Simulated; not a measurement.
# BaRhGe3, LDA with spin-orbit coupling: a self-consistent calculation at fixed positions

Program: an electronic-structure code (development build), plane waves with its own PAW datasets. The cell is a known structure type with other elements put in, at an estimated volume. It was generated, and needn't be a real material.

## Input

Lengths are in Å, energies in eV and positions fractional. Keys for the starting density, mixing and convergence are left out.

```yaml
crystal:
  lattice:
    - [0.0, 4.54810939, 0.0]
    - [4.54810939, 0.0, 0.0]
    - [2.2740547, 2.2740547, -5.09968101]
  atoms:
    - { symbol: Ba, position: [0.0, 0.0, 0.0] }
    - { symbol: Rh, position: [0.6479, 0.6479, 0.7042], spin: 1, spin_axis: [0.37718, 0.37718, -0.84585] }
    - { symbol: Ge, position: [0.4004, 0.4004, 0.1992] }
    - { symbol: Ge, position: [0.7537, 0.2537, 0.4926] }
    - { symbol: Ge, position: [0.2537, 0.7537, 0.4926] }
kpoints:
  mp_grid: { grid: [4, 4, 4], shift: [0.0, 0.0, 0.5] }
magnetization:
  noncollinear: true
  spin_orbit: true
scf:
  occupations: { method: methfessel_paxton, width: 0.1718 }
hamiltonian:
  pseudopotentials: { kind: paw_fr }
  xc: lda
basis:
  ecutwfc: 420
```

## Result

- Free energy: -24715.2058 eV per cell, -4943.0412 eV per atom (its zero depends on the PAW datasets)
- Energy extrapolated to zero smearing: -24715.2061 eV per cell
- Valence electrons: 69
- k-points at the start of the run: 32
- Spin: spinor wavefunctions, with every site's spin moment under 0.01 μB

Electrons near each atom are the smooth valence density's integral over a sphere (radii in Å: Ba 1.40, Rh 1.40, Ge 1.40). The spheres may overlap, only waves up to 11 Å⁻¹ are summed, and the values aren't ionic charges.

| Atom | Electrons |
|---|---|
| Ba 1 | 7.33 |
| Rh 2 | 16.41 |
| Ge 3 | 13.01 |
| Ge 4 | 13.01 |
| Ge 5 | 13.01 |

Long-wave Fourier components of the smooth valence density, as its integral over the cell times exp(-iG·r), in electrons:

| h k l | d, Å | Re | Im |
|---|---|---|---|
| 0 0 1 | 5.100 | -17.7 | 1.25 |
| 0 1 1 | 4.154 | -11.6 | -4.04 |
| 1 0 1 | 4.154 | -11.6 | -4.04 |
| 0 1 0 | 4.154 | -11.6 | 4.04 |
| 1 0 0 | 4.154 | -11.6 | 4.04 |
| 1 1 1 | 3.216 | 5.10 | 0.00 |
| 1 -1 0 | 3.216 | 5.10 | 0.00 |
| 0 1 2 | 2.723 | 14.7 | 5.33 |
| 1 0 2 | 2.723 | 14.7 | 5.33 |
| 0 1 -1 | 2.723 | 14.7 | -5.33 |
| 1 0 -1 | 2.723 | 14.7 | -5.33 |
| 1 1 2 | 2.720 | 21.0 | 1.57 |
| 1 -1 1 | 2.720 | 21.0 | 1.57 |
| 1 -1 -1 | 2.720 | 21.0 | -1.57 |

This state isn't known to be the ground state.
